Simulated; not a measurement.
# Sc3IrC4, PBE: a self-consistent calculation at fixed positions

Program: an electronic-structure code (development build), plane waves with its own PAW datasets. The cell is a slab in vacuum. It was generated, and needn't be a real material.

## Input

Lengths are in Å, energies in eV and positions fractional. Keys for the starting density, mixing and convergence are left out.

```yaml
crystal:
  lattice:
    - [3.37144, 0.0, 0.0]
    - [-0.116054, -4.71158, 0.0]
    - [0.0, 0.0, 21.81407439]
  atoms:
    - { symbol: Sc, position: [0.001459, 0.529817, 0.38965669] }
    - { symbol: Sc, position: [0.559359, 0.563172, 0.57407176] }
    - { symbol: Sc, position: [0.042998, 0.014893, 0.50270134] }
    - { symbol: Ir, position: [0.516449, 0.059899, 0.39939477] }
    - { symbol: C, position: [0.560682, 0.706247, 0.47106417] }
    - { symbol: C, position: [0.621525, 0.404321, 0.46339236] }
    - { symbol: C, position: [0.997778, 0.83994, 0.60172421] }
    - { symbol: C, position: [0.071569, 0.217545, 0.61034331] }
kpoints:
  mp_grid: { grid: [5, 4, 1], shift: [0.5, 0.5, 0.0] }
magnetization:
  spin_polarized: false
scf:
  occupations: { method: fermi_dirac, width: 0.1116 }
  lower_state_search: "off"
hamiltonian:
  pseudopotentials: { kind: paw }
  xc: pbe
efield:
  axis: 3
  dipole_correction: true
basis:
  ecutwfc: 420
```

## Result

- Free energy: -19342.1040 eV per cell, -2417.7630 eV per atom (its zero depends on the PAW datasets)
- Energy extrapolated to zero smearing: -19341.9756 eV per cell
- Valence electrons: 66
- k-points at the start of the run: 10
- Spin: not polarised

Electrons near each atom are the smooth valence density's integral over a sphere (radii in Å: Sc 1.40, Ir 1.40, C 1.06). The spheres may overlap, only waves up to 11 Å⁻¹ are summed, and the values aren't ionic charges.

| Atom | Electrons |
|---|---|
| Sc 1 | 9.67 |
| Sc 2 | 9.81 |
| Sc 3 | 9.78 |
| Ir 4 | 15.93 |
| C 5 | 4.04 |
| C 6 | 4.04 |
| C 7 | 3.59 |
| C 8 | 3.33 |

Long-wave Fourier components of the smooth valence density, as its integral over the cell times exp(-iG·r), in electrons:

| h k l | d, Å | Re | Im |
|---|---|---|---|
| 0 0 1 | 21.814 | -56.4 | -8.51 |
| 0 0 2 | 10.907 | 32.2 | 12.6 |
| 0 0 3 | 7.271 | -4.66 | -10.7 |
| 0 0 4 | 5.454 | -15.1 | 4.22 |
| 0 1 0 | 4.712 | 3.99 | -0.07 |
| 0 1 1 | 4.605 | -6.66 | -3.74 |
| 0 1 -1 | 4.605 | -0.84 | 2.96 |
| 0 0 5 | 4.363 | 21.1 | 3.03 |
| 0 1 2 | 4.325 | 8.16 | 7.32 |
| 0 1 -2 | 4.325 | -1.70 | -4.45 |
| 0 1 3 | 3.954 | -8.40 | -9.25 |
| 0 1 -3 | 3.954 | 2.55 | 4.64 |
| 0 0 6 | 3.636 | -14.6 | -7.44 |
| 0 1 4 | 3.565 | 7.70 | 8.53 |

This state isn't known to be the ground state.
